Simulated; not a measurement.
# Ti4B4, r2SCAN0: a self-consistent calculation at fixed positions

Program: an electronic-structure code (development build), plane waves with its own PAW datasets. The cell matches entry 9008946 of the Crystallography Open Database, at 1.003 times its volume per atom.

## Input

Lengths are in Å, energies in eV and positions fractional. Keys for the starting density, mixing and convergence are left out.

```yaml
crystal:
  lattice:
    - [4.564344, 0.0, 0.0]
    - [0.0, 6.12583, 0.0]
    - [0.0, 0.0, 3.062915]
  atoms:
    - { symbol: Ti, position: [0.123, 0.177, 0.25] }
    - { symbol: Ti, position: [0.877, 0.823, 0.75] }
    - { symbol: Ti, position: [0.623, 0.323, 0.75] }
    - { symbol: Ti, position: [0.377, 0.677, 0.25] }
    - { symbol: B, position: [0.603, 0.029, 0.25] }
    - { symbol: B, position: [0.397, 0.971, 0.75] }
    - { symbol: B, position: [0.103, 0.471, 0.75] }
    - { symbol: B, position: [0.897, 0.529, 0.25] }
kpoints:
  mp_grid: { grid: [3, 2, 4], shift: [0, 0, 0] }
magnetization:
  spin_polarized: false
scf:
  occupations: { method: fermi_dirac }
hamiltonian:
  pseudopotentials: { kind: paw }
  xc: r2scan0
basis:
  ecutwfc: 500
```

## Result

The hybrid ran on the mesh above. Its free energy and density were then corrected to a 4×3×6 mesh, by adding the change that an r2SCAN run showed between the two meshes.

- Free energy: -10645.2281 eV per cell, -1330.6535 eV per atom (its zero depends on the PAW datasets)
- Valence electrons: 60
- k-points at the start of the run: 12
- Spin: not polarised

Electrons near each atom are the smooth valence density's integral over a sphere (radii in Å: Ti 1.40, B 1.15). The spheres may overlap, only waves up to 11 Å⁻¹ are summed, and the values aren't ionic charges.

| Atom | Electrons |
|---|---|
| Ti 1 | 11.18 |
| Ti 2 | 11.18 |
| Ti 3 | 11.18 |
| Ti 4 | 11.18 |
| B 5 | 3.17 |
| B 6 | 3.17 |
| B 7 | 3.17 |
| B 8 | 3.17 |

Long-wave Fourier components of the smooth valence density, as its integral over the cell times exp(-iG·r), in electrons:

| h k l | d, Å | Re | Im |
|---|---|---|---|
| 1 1 0 | 3.660 | 4.92 | 0.00 |
| 1 -1 0 | 3.660 | 4.92 | 0.00 |
| 0 2 0 | 3.063 | -12.5 | 0.00 |
| 1 0 1 | 2.543 | -14.8 | 0.00 |
| 1 0 -1 | 2.543 | 14.8 | 0.00 |
| 1 2 0 | 2.543 | -12.9 | 0.00 |
| 1 -2 0 | 2.543 | 12.9 | 0.00 |
| 1 1 1 | 2.349 | -14.1 | 0.00 |
| 1 1 -1 | 2.349 | 14.1 | 0.00 |
| 1 -1 1 | 2.349 | 14.1 | 0.00 |
| 1 -1 -1 | 2.349 | -14.1 | 0.00 |
| 2 0 0 | 2.282 | 1.30 | 0.00 |
| 0 2 1 | 2.166 | -17.5 | 0.00 |
| 0 2 -1 | 2.166 | 17.5 | 0.00 |

This state isn't known to be the ground state.
